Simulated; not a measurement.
# Co2Bi2, r2SCAN: a self-consistent calculation at fixed positions

Program: an electronic-structure code (development build), plane waves with its own PAW datasets. The cell is a known structure type with other elements put in, then strained and with its atoms displaced. It was generated, and needn't be a real material.

## Input

Lengths are in Å, energies in eV and positions fractional. Keys for the starting density, mixing and convergence are left out.

```yaml
crystal:
  lattice:
    - [4.208418, 0.009546, 0.006936]
    - [-2.095942, 3.599815, -0.006245]
    - [0.009872, -0.004563, 5.980682]
  atoms:
    - { symbol: Co, position: [0.986379, 0.991829, 0.988634] }
    - { symbol: Co, position: [0.989362, 0.999605, 0.489717] }
    - { symbol: Bi, position: [0.394539, 0.702012, 0.254104] }
    - { symbol: Bi, position: [0.66685, 0.35654, 0.757574] }
kpoints:
  mp_grid: { grid: [5, 5, 3], shift: [0.0, 0.5, 0.5] }
magnetization:
  spin_polarized: false
scf:
  occupations: { method: fermi_dirac }
  lower_state_search: "off"
hamiltonian:
  pseudopotentials: { kind: paw }
  xc: r2scan
basis:
  ecutwfc: 500
```

## Result

- Free energy: -35082.6072 eV per cell, -8770.6518 eV per atom (its zero depends on the PAW datasets)
- Energy extrapolated to zero smearing: -35082.5255 eV per cell
- Valence electrons: 64
- k-points at the start of the run: 38
- Spin: not polarised

Electrons near each atom are the smooth valence density's integral over a sphere (radii in Å: Co 1.39, Bi 1.40). The spheres may overlap, only waves up to 11 Å⁻¹ are summed, and the values aren't ionic charges.

| Atom | Electrons |
|---|---|
| Co 1 | 16.39 |
| Co 2 | 16.37 |
| Bi 3 | 12.85 |
| Bi 4 | 12.81 |

Long-wave Fourier components of the smooth valence density, as its integral over the cell times exp(-iG·r), in electrons:

| h k l | d, Å | Re | Im |
|---|---|---|---|
| 0 0 1 | 5.981 | 0.26 | 0.10 |
| 1 0 0 | 3.642 | 15.3 | 4.51 |
| 1 -1 0 | 3.627 | 20.6 | 1.43 |
| 0 1 0 | 3.605 | 18.8 | 2.38 |
| 1 0 1 | 3.113 | -12.2 | 3.15 |
| 1 0 -1 | 3.108 | 12.0 | -1.73 |
| 1 -1 1 | 3.106 | 15.2 | -0.99 |
| 1 -1 -1 | 3.096 | -15.2 | -0.91 |
| 0 1 -1 | 3.089 | -14.3 | 2.65 |
| 0 1 1 | 3.085 | 13.8 | -2.40 |
| 0 0 2 | 2.990 | 9.31 | 4.61 |
| 1 0 2 | 2.313 | 27.9 | 2.73 |
| 1 -1 2 | 2.311 | 25.4 | 3.65 |
| 1 0 -2 | 2.309 | 28.9 | -2.15 |

This state isn't known to be the ground state.
